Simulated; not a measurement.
# ReO6Sr2Zn, PBE with spin-orbit coupling: a self-consistent calculation at fixed positions

Program: an electronic-structure code (development build), plane waves with its own PAW datasets. The cell is strained, with displaced atoms. It was generated, and needn't be a real material.

## Input

Lengths are in Å, energies in eV and positions fractional. Keys for the starting density, mixing and convergence are left out.

```yaml
crystal:
  lattice:
    - [0.036923, 5.722889, -0.00592]
    - [5.725516, 0.036923, 0.034377]
    - [2.856553, 2.884153, -4.06537]
  atoms:
    - { symbol: Re, position: [0.503151, 0.497712, 0.988086] }
    - { symbol: O, position: [0.261019, 0.284508, 0.459042] }
    - { symbol: O, position: [0.728486, 0.767088, 0.49967] }
    - { symbol: O, position: [0.215987, 0.287151, 0.024282] }
    - { symbol: O, position: [0.298697, 0.788812, 0.98483] }
    - { symbol: O, position: [0.801606, 0.719314, 0.97732] }
    - { symbol: O, position: [0.713574, 0.228572, 0.99255] }
    - { symbol: Sr, position: [0.756668, 0.241703, 0.517769] }
    - { symbol: Sr, position: [0.253183, 0.736761, 0.506406] }
    - { symbol: Zn, position: [0.017057, 0.015422, 0.998556] }
kpoints:
  mp_grid: { grid: [4, 4, 5], shift: [0.0, 0.5, 0.5] }
magnetization:
  noncollinear: true
  spin_orbit: true
scf:
  occupations: { method: fermi_dirac }
hamiltonian:
  pseudopotentials: { kind: paw_fr }
  xc: pbe
basis:
  ecutwfc: 420
```

## Result

- Free energy: -24714.5385 eV per cell, -2471.4538 eV per atom (its zero depends on the PAW datasets)
- Energy extrapolated to zero smearing: -24714.4474 eV per cell
- Valence electrons: 83
- k-points at the start of the run: 40
- Spin: spinor wavefunctions, with every site's spin moment under 0.01 μB

Electrons near each atom are the smooth valence density's integral over a sphere (radii in Å: Re 1.40, O 0.95, Sr 1.40, Zn 1.40). The spheres may overlap, only waves up to 11 Å⁻¹ are summed, and the values aren't ionic charges.

| Atom | Electrons |
|---|---|
| Re 1 | 14.21 |
| O 2 | 5.69 |
| O 3 | 5.67 |
| O 4 | 5.73 |
| O 5 | 5.67 |
| O 6 | 5.62 |
| O 7 | 5.69 |
| Sr 8 | 8.02 |
| Sr 9 | 8.01 |
| Zn 10 | 11.51 |

Long-wave Fourier components of the smooth valence density, as its integral over the cell times exp(-iG·r), in electrons:

| h k l | d, Å | Re | Im |
|---|---|---|---|
| 0 1 0 | 4.713 | -2.22 | -1.00 |
| 1 0 1 | 4.690 | -3.34 | -1.72 |
| 1 0 0 | 4.680 | -2.09 | -0.90 |
| 0 1 1 | 4.660 | -3.22 | -1.62 |
| 0 0 1 | 4.079 | 17.9 | 1.17 |
| 1 1 1 | 4.074 | 16.7 | -0.03 |
| 1 -1 0 | 4.021 | 16.4 | 2.29 |
| 1 1 0 | 2.893 | 15.0 | -0.34 |
| 1 -1 1 | 2.878 | 15.8 | -5.16 |
| 1 1 2 | 2.873 | 15.1 | -1.45 |
| 0 2 1 | 2.862 | 17.4 | -1.22 |
| 2 0 1 | 2.861 | 17.1 | 0.07 |
| 1 -1 -1 | 2.850 | 14.1 | -1.50 |
| 0 1 -1 | 2.468 | 3.44 | -1.08 |

A later search on this cell and these settings reached a state 1.2 meV per atom lower, so the state above isn't the ground state.
